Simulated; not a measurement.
# ZnCs2Cl4O2, r2SCAN: a self-consistent calculation at fixed positions

Program: an electronic-structure code (development build), plane waves with its own PAW datasets. The cell is a known structure type with other elements put in, at an estimated volume. It was generated, and needn't be a real material.

## Input

Lengths are in Å, energies in eV and positions fractional. Keys for the starting density, mixing and convergence are left out.

```yaml
crystal:
  lattice:
    - [5.678362, 3.758304, 0.0]
    - [5.678362, -3.758304, 0.0]
    - [0.474582, 0.0, -5.469545]
  atoms:
    - { symbol: Zn, position: [0.5, 0.5, 0.5] }
    - { symbol: Cs, position: [0.84529, 0.84529, 0.79081] }
    - { symbol: Cs, position: [0.15471, 0.15471, 0.20919] }
    - { symbol: Cl, position: [0.86646, 0.35472, 0.72418] }
    - { symbol: Cl, position: [0.64528, 0.13354, 0.27582] }
    - { symbol: Cl, position: [0.13354, 0.64528, 0.27582] }
    - { symbol: Cl, position: [0.35472, 0.86646, 0.72418] }
    - { symbol: O, position: [0.3844, 0.3844, 0.7323] }
    - { symbol: O, position: [0.6156, 0.6156, 0.2677] }
kpoints:
  mp_grid: { grid: [3, 3, 4], shift: [0.5, 0.5, 0.0] }
magnetization:
  spin_polarized: false
scf:
  occupations: { method: fermi_dirac }
  lower_state_search: "off"
hamiltonian:
  pseudopotentials: { kind: paw }
  xc: r2scan
basis:
  ecutwfc: 500
```

## Result

- Free energy: -20169.8467 eV per cell, -2241.0941 eV per atom (its zero depends on the PAW datasets)
- Energy extrapolated to zero smearing: -20169.5617 eV per cell
- Valence electrons: 70
- k-points at the start of the run: 14
- Spin: not polarised

Electrons near each atom are the smooth valence density's integral over a sphere (radii in Å: Zn 1.40, Cs 1.40, Cl 1.28, O 0.95). The spheres may overlap, only waves up to 11 Å⁻¹ are summed, and the values aren't ionic charges.

| Atom | Electrons |
|---|---|
| Zn 1 | 12.15 |
| Cs 2 | 6.70 |
| Cs 3 | 6.70 |
| Cl 4 | 6.10 |
| Cl 5 | 6.10 |
| Cl 6 | 6.10 |
| Cl 7 | 6.10 |
| O 8 | 5.40 |
| O 9 | 5.40 |

Long-wave Fourier components of the smooth valence density, as its integral over the cell times exp(-iG·r), in electrons:

| h k l | d, Å | Re | Im |
|---|---|---|---|
| 0 1 0 | 6.261 | -10.9 | 0.00 |
| 1 0 0 | 6.261 | -10.9 | 0.00 |
| 1 1 0 | 5.657 | 11.3 | 0.00 |
| 0 0 1 | 5.470 | -12.1 | 0.00 |
| 0 1 1 | 4.220 | 11.1 | 0.00 |
| 1 0 1 | 4.220 | 11.1 | 0.00 |
| 1 1 1 | 4.114 | -11.0 | 0.00 |
| 0 1 -1 | 4.025 | 11.8 | 0.00 |
| 1 0 -1 | 4.025 | 11.8 | 0.00 |
| 1 1 -1 | 3.773 | -10.5 | 0.00 |
| 1 -1 0 | 3.758 | 9.65 | 0.00 |
| 1 2 0 | 3.371 | -10.8 | 0.00 |
| 2 1 0 | 3.371 | -10.8 | 0.00 |
| 0 2 0 | 3.130 | 4.48 | 0.00 |

This state isn't known to be the ground state.
